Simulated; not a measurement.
# Ba2ReO6Tm, r2SCAN: a self-consistent calculation at fixed positions

Program: an electronic-structure code (development build), plane waves with its own PAW datasets. The cell is a known structure type with other elements put in, at an estimated volume. It was generated, and needn't be a real material.

## Input

Lengths are in Å, energies in eV and positions fractional. Keys for the starting density, mixing and convergence are left out.

```yaml
crystal:
  lattice:
    - [0.0, 4.180311, 4.180311]
    - [4.180311, 0.0, 4.180311]
    - [4.180311, 4.180311, 0.0]
  atoms:
    - { symbol: Ba, position: [0.25, 0.25, 0.25] }
    - { symbol: Ba, position: [0.75, 0.75, 0.75] }
    - { symbol: Re, position: [0.0, 0.0, 0.0] }
    - { symbol: O, position: [0.7575, 0.2425, 0.2425] }
    - { symbol: O, position: [0.2425, 0.7575, 0.2425] }
    - { symbol: O, position: [0.2425, 0.7575, 0.7575] }
    - { symbol: O, position: [0.7575, 0.2425, 0.7575] }
    - { symbol: O, position: [0.2425, 0.2425, 0.7575] }
    - { symbol: O, position: [0.7575, 0.7575, 0.2425] }
    - { symbol: Tm, position: [0.5, 0.5, 0.5] }
kpoints:
  mp_grid: { grid: [4, 4, 4], shift: [0.0, 0.0, 0.0] }
magnetization:
  spin_polarized: false
scf:
  occupations: { method: gaussian, width: 0.2825 }
hamiltonian:
  pseudopotentials: { kind: paw }
  xc: r2scan
basis:
  ecutwfc: 500
```

## Result

- Free energy: -39155.3741 eV per cell, -3915.5374 eV per atom (its zero depends on the PAW datasets)
- Energy extrapolated to zero smearing: -39155.1685 eV per cell
- Valence electrons: 94
- k-points at the start of the run: 36 (the crystal's symmetry wasn't imposed)
- Spin: not polarised

Electrons near each atom are the smooth valence density's integral over a sphere (radii in Å: Ba 1.40, Re 1.40, O 0.95, Tm 1.40). The spheres may overlap, only waves up to 11 Å⁻¹ are summed, and the values aren't ionic charges.

| Atom | Electrons |
|---|---|
| Ba 1 | 7.32 |
| Ba 2 | 7.32 |
| Re 3 | 13.89 |
| O 4 | 5.72 |
| O 5 | 5.72 |
| O 6 | 5.72 |
| O 7 | 5.72 |
| O 8 | 5.72 |
| O 9 | 5.72 |
| Tm 10 | 21.36 |

Long-wave Fourier components of the smooth valence density, as its integral over the cell times exp(-iG·r), in electrons:

| h k l | d, Å | Re | Im |
|---|---|---|---|
| 0 0 1 | 4.827 | -6.40 | 0.00 |
| 0 1 0 | 4.827 | -6.40 | 0.00 |
| 1 0 0 | 4.827 | -6.39 | 0.00 |
| 1 1 1 | 4.827 | -6.40 | 0.00 |
| 0 1 1 | 4.180 | 28.6 | 0.00 |
| 1 0 1 | 4.180 | 28.6 | 0.00 |
| 1 1 0 | 4.180 | 28.6 | 0.00 |
| 0 1 -1 | 2.956 | 21.2 | 0.00 |
| 1 0 -1 | 2.956 | 21.2 | 0.00 |
| 1 1 2 | 2.956 | 21.2 | 0.00 |
| 1 -1 0 | 2.956 | 21.2 | 0.00 |
| 1 2 1 | 2.956 | 21.2 | 0.00 |
| 2 1 1 | 2.956 | 21.2 | 0.00 |
| 0 1 2 | 2.521 | -7.91 | 0.00 |

This state isn't known to be the ground state.
